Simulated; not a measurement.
# Sc4Au8In4Se9, a composed functional: a self-consistent calculation at fixed positions

Program: an electronic-structure code (development build), plane waves with its own PAW datasets. The cell is a stack of two films. It was generated, and needn't be a real material.

## Input

Lengths are in Å, energies in eV and positions fractional. Keys for the starting density, mixing and convergence are left out.

```yaml
crystal:
  lattice:
    - [4.621522, 0.021392, -0.050047]
    - [0.022774, 4.697294, -0.072084]
    - [-0.277533, -0.375491, 24.623644]
  atoms:
    - { symbol: Sc, position: [0.480488, 0.939469, 0.097009] }
    - { symbol: Sc, position: [0.965445, 0.427972, 0.237259] }
    - { symbol: Sc, position: [0.483492, 0.921495, 0.367412] }
    - { symbol: Sc, position: [0.994428, 0.431376, 0.508162] }
    - { symbol: Au, position: [0.480627, 0.44579, 0.035945] }
    - { symbol: Au, position: [0.96869, 0.925423, 0.168657] }
    - { symbol: Au, position: [0.486934, 0.41699, 0.302793] }
    - { symbol: Au, position: [0.980107, 0.936618, 0.438512] }
    - { symbol: Au, position: [0.989891, 0.921985, 0.032603] }
    - { symbol: Au, position: [0.47316, 0.434864, 0.170107] }
    - { symbol: Au, position: [0.997333, 0.918108, 0.300871] }
    - { symbol: Au, position: [0.473803, 0.425461, 0.437565] }
    - { symbol: In, position: [0.969102, 0.430751, 0.100558] }
    - { symbol: In, position: [0.484706, 0.927471, 0.234009] }
    - { symbol: In, position: [0.982006, 0.433972, 0.368724] }
    - { symbol: In, position: [0.476848, 0.922998, 0.50334] }
    - { symbol: Se, position: [0.298335, 0.932088, 0.662194] }
    - { symbol: Se, position: [0.788407, 0.916518, 0.808856] }
    - { symbol: Se, position: [0.294567, 0.911892, 0.955951] }
    - { symbol: Se, position: [0.625245, 0.254105, 0.631943] }
    - { symbol: Se, position: [0.148739, 0.236363, 0.776025] }
    - { symbol: Se, position: [0.616211, 0.249585, 0.922789] }
    - { symbol: Se, position: [0.287879, 0.58158, 0.594768] }
    - { symbol: Se, position: [0.780801, 0.578419, 0.743806] }
    - { symbol: Se, position: [0.289759, 0.598117, 0.888945] }
kpoints:
  mp_grid: { grid: [4, 4, 1], shift: [0.0, 0.0, 0.5] }
magnetization:
  spin_polarized: false
scf:
  occupations: { method: fermi_dirac, width: 0.0115 }
  lower_state_search: "off"
hamiltonian:
  pseudopotentials: { kind: paw }
  xc: { exchange: r2scan, correlation: pbe }
basis:
  ecutwfc: 500
```

## Result

- Free energy: -185605.4079 eV per cell, -7424.2163 eV per atom (its zero depends on the PAW datasets)
- Energy extrapolated to zero smearing: -185605.4051 eV per cell
- Valence electrons: 392
- k-points at the start of the run: 10
- Spin: not polarised

Electrons near each atom are the smooth valence density's integral over a sphere (radii in Å: Sc 1.40, Au 1.40, In 1.40, Se 1.40). The spheres may overlap, only waves up to 11 Å⁻¹ are summed, and the values aren't ionic charges.

| Atom | Electrons |
|---|---|
| Sc 1 | 9.56 |
| Sc 2 | 9.62 |
| Sc 3 | 9.57 |
| Sc 4 | 9.45 |
| Au 5 | 17.91 |
| Au 6 | 18.02 |
| Au 7 | 18.05 |
| Au 8 | 18.00 |
| Au 9 | 18.00 |
| Au 10 | 18.02 |
| Au 11 | 18.05 |
| Au 12 | 18.00 |
| In 13 | 11.56 |
| In 14 | 11.63 |
| In 15 | 11.60 |
| In 16 | 11.50 |
| Se 17 | 15.07 |
| Se 18 | 15.09 |
| Se 19 | 15.43 |
| Se 20 | 15.09 |
| Se 21 | 14.94 |
| Se 22 | 15.05 |
| Se 23 | 15.24 |
| Se 24 | 15.08 |
| Se 25 | 15.17 |

Long-wave Fourier components of the smooth valence density, as its integral over the cell times exp(-iG·r), in electrons:

| h k l | d, Å | Re | Im |
|---|---|---|---|
| 0 0 1 | 24.611 | 6.87 | -42.7 |
| 0 0 2 | 12.305 | -2.99 | 3.76 |
| 0 0 3 | 8.204 | 7.37 | -14.0 |
| 0 0 4 | 6.153 | 0.96 | 8.97 |
| 0 0 5 | 4.922 | 9.38 | -13.1 |
| 0 1 0 | 4.696 | 0.40 | 2.35 |
| 0 1 -1 | 4.638 | 6.77 | 2.10 |
| 1 0 0 | 4.620 | -19.8 | -18.9 |
| 0 1 1 | 4.587 | 10.8 | 4.29 |
| 1 0 -1 | 4.559 | -4.64 | 7.47 |
| 1 0 1 | 4.523 | 4.83 | -5.09 |
| 0 1 -2 | 4.432 | 0.78 | -1.54 |
| 1 0 -2 | 4.357 | -14.7 | -29.6 |
| 0 1 2 | 4.343 | -0.80 | 8.21 |

This state isn't known to be the ground state.
